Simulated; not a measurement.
# AuCd2Na3O6, PBE with spin-orbit coupling: a self-consistent calculation at fixed positions

Program: an electronic-structure code (development build), plane waves with its own PAW datasets. The cell is a known structure type with other elements put in, at an estimated volume. It was generated, and needn't be a real material.

## Input

Lengths are in Å, energies in eV and positions fractional. Keys for the starting density, mixing and convergence are left out.

```yaml
crystal:
  lattice:
    - [2.897403, 5.005349, 0.0]
    - [2.897403, -5.005349, 0.0]
    - [1.986268, 0.0, -5.472074]
  atoms:
    - { symbol: Au, position: [0.0, 0.0, 0.0] }
    - { symbol: Cd, position: [0.66744, 0.33256, 0.0] }
    - { symbol: Cd, position: [0.33256, 0.66744, 0.0] }
    - { symbol: Na, position: [0.5, 0.5, 0.5] }
    - { symbol: Na, position: [0.8322, 0.1678, 0.5] }
    - { symbol: Na, position: [0.1678, 0.8322, 0.5] }
    - { symbol: O, position: [0.6362, 0.9292, 0.2153] }
    - { symbol: O, position: [0.0708, 0.3638, 0.7847] }
    - { symbol: O, position: [0.3638, 0.0708, 0.7847] }
    - { symbol: O, position: [0.9292, 0.6362, 0.2153] }
    - { symbol: O, position: [0.7788, 0.7788, 0.7946] }
    - { symbol: O, position: [0.2212, 0.2212, 0.2054] }
kpoints:
  mp_grid: { grid: [4, 4, 4], shift: [0.5, 0.5, 0.5] }
magnetization:
  noncollinear: true
  spin_orbit: true
scf:
  occupations: { method: cold, width: 0.0357 }
hamiltonian:
  pseudopotentials: { kind: paw_fr }
  xc: pbe
total_charge: -1
basis:
  ecutwfc: 420
```

## Result

- Free energy: -37552.4527 eV per cell, -3129.3711 eV per atom (its zero depends on the PAW datasets)
- Energy extrapolated to zero smearing: -37552.4529 eV per cell
- Valence electrons: 123
- k-points at the start of the run: 20
- Spin: spinor wavefunctions, with every site's spin moment under 0.01 μB

Electrons near each atom are the smooth valence density's integral over a sphere (radii in Å: Au 1.40, Cd 1.40, Na 1.40, O 0.95). The spheres may overlap, only waves up to 11 Å⁻¹ are summed, and the values aren't ionic charges.

| Atom | Electrons |
|---|---|
| Au 1 | 18.37 |
| Cd 2 | 18.75 |
| Cd 3 | 18.75 |
| Na 4 | 8.42 |
| Na 5 | 8.41 |
| Na 6 | 8.41 |
| O 7 | 5.62 |
| O 8 | 5.62 |
| O 9 | 5.62 |
| O 10 | 5.62 |
| O 11 | 5.63 |
| O 12 | 5.63 |

Long-wave Fourier components of the smooth valence density, as its integral over the cell times exp(-iG·r), in electrons:

| h k l | d, Å | Re | Im |
|---|---|---|---|
| 0 0 1 | 5.472 | 34.9 | 0.00 |
| 1 -1 0 | 5.005 | 3.22 | 0.00 |
| 0 1 0 | 4.785 | 3.24 | 0.00 |
| 1 0 0 | 4.785 | 3.24 | 0.00 |
| 0 1 1 | 4.296 | 1.97 | 0.00 |
| 1 0 1 | 4.296 | 1.97 | 0.00 |
| 1 -1 1 | 3.693 | -0.28 | 0.00 |
| 1 -1 -1 | 3.693 | -0.28 | 0.00 |
| 0 1 -1 | 3.163 | -2.86 | 0.00 |
| 1 0 -1 | 3.163 | -2.86 | 0.00 |
| 1 1 1 | 2.858 | 15.6 | 0.00 |
| 1 -2 0 | 2.845 | 15.7 | 0.00 |
| 2 -1 0 | 2.845 | 15.7 | 0.00 |
| 0 1 2 | 2.758 | -5.49 | 0.00 |

This state isn't known to be the ground state.
